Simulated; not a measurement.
# O8H2In2, PBE: a self-consistent calculation at fixed positions

Program: an electronic-structure code (development build), plane waves with its own PAW datasets. The cell is a known structure type with other elements put in, then strained and with its atoms displaced. It was generated, and needn't be a real material.

## Input

Lengths are in Å, energies in eV and positions fractional. Keys for the starting density, mixing and convergence are left out.

```yaml
crystal:
  lattice:
    - [2.46482, 3.645535, -0.000606]
    - [2.464969, -3.645636, 0.000362]
    - [0.000311, 0.000834, -6.28512]
  atoms:
    - { symbol: O, position: [0.70951, 0.762164, 0.74442] }
    - { symbol: O, position: [0.282837, 0.226092, 0.248625] }
    - { symbol: O, position: [0.763586, 0.717614, 0.253311] }
    - { symbol: O, position: [0.227397, 0.291742, 0.750112] }
    - { symbol: H, position: [0.354105, 0.627127, 0.755894] }
    - { symbol: H, position: [0.636817, 0.366719, 0.245883] }
    - { symbol: In, position: [0.998204, 0.995024, 0.003633] }
    - { symbol: In, position: [0.010081, 0.999515, 0.501443] }
    - { symbol: O, position: [0.257041, 0.759735, 0.934402] }
    - { symbol: O, position: [0.771109, 0.256528, 0.442858] }
    - { symbol: O, position: [0.744997, 0.232678, 0.065388] }
    - { symbol: O, position: [0.241825, 0.743255, 0.561422] }
kpoints:
  mp_grid: { grid: [5, 5, 3], shift: [0.0, 0.0, 0.5] }
magnetization:
  spin_polarized: false
scf:
  occupations: { method: fermi_dirac }
  lower_state_search: "off"
hamiltonian:
  pseudopotentials: { kind: paw }
  xc: pbe
basis:
  ecutwfc: 420
```

## Result

- Free energy: -15739.5861 eV per cell, -1311.6322 eV per atom (its zero depends on the PAW datasets)
- Energy extrapolated to zero smearing: -15739.3400 eV per cell
- Valence electrons: 76
- k-points at the start of the run: 38
- Spin: not polarised

Electrons near each atom are the smooth valence density's integral over a sphere (radii in Å: O 0.95, H 0.66, In 1.40). The spheres may overlap, only waves up to 11 Å⁻¹ are summed, and the values aren't ionic charges.

| Atom | Electrons |
|---|---|
| O 1 | 5.54 |
| O 2 | 5.59 |
| O 3 | 5.58 |
| O 4 | 5.58 |
| H 5 | 0.62 |
| H 6 | 0.57 |
| In 7 | 12.74 |
| In 8 | 12.84 |
| O 9 | 5.51 |
| O 10 | 5.48 |
| O 11 | 5.52 |
| O 12 | 5.51 |

Long-wave Fourier components of the smooth valence density, as its integral over the cell times exp(-iG·r), in electrons:

| h k l | d, Å | Re | Im |
|---|---|---|---|
| 0 0 1 | 6.285 | -0.37 | -0.02 |
| 0 1 0 | 4.084 | 16.8 | 0.42 |
| 1 0 0 | 4.084 | 17.0 | -0.56 |
| 1 -1 0 | 3.646 | 16.0 | 0.36 |
| 1 0 1 | 3.425 | 7.05 | 0.11 |
| 0 1 -1 | 3.425 | 9.16 | 0.83 |
| 0 1 1 | 3.424 | -6.99 | -0.85 |
| 1 0 -1 | 3.424 | -9.25 | 0.49 |
| 1 -1 1 | 3.154 | -6.75 | -0.17 |
| 1 -1 -1 | 3.153 | 6.60 | 0.63 |
| 0 0 2 | 3.143 | 9.01 | -0.85 |
| 1 0 2 | 2.491 | 14.8 | -0.31 |
| 0 1 -2 | 2.491 | 14.6 | 0.63 |
| 0 1 2 | 2.490 | 13.8 | -0.54 |

This state isn't known to be the ground state.
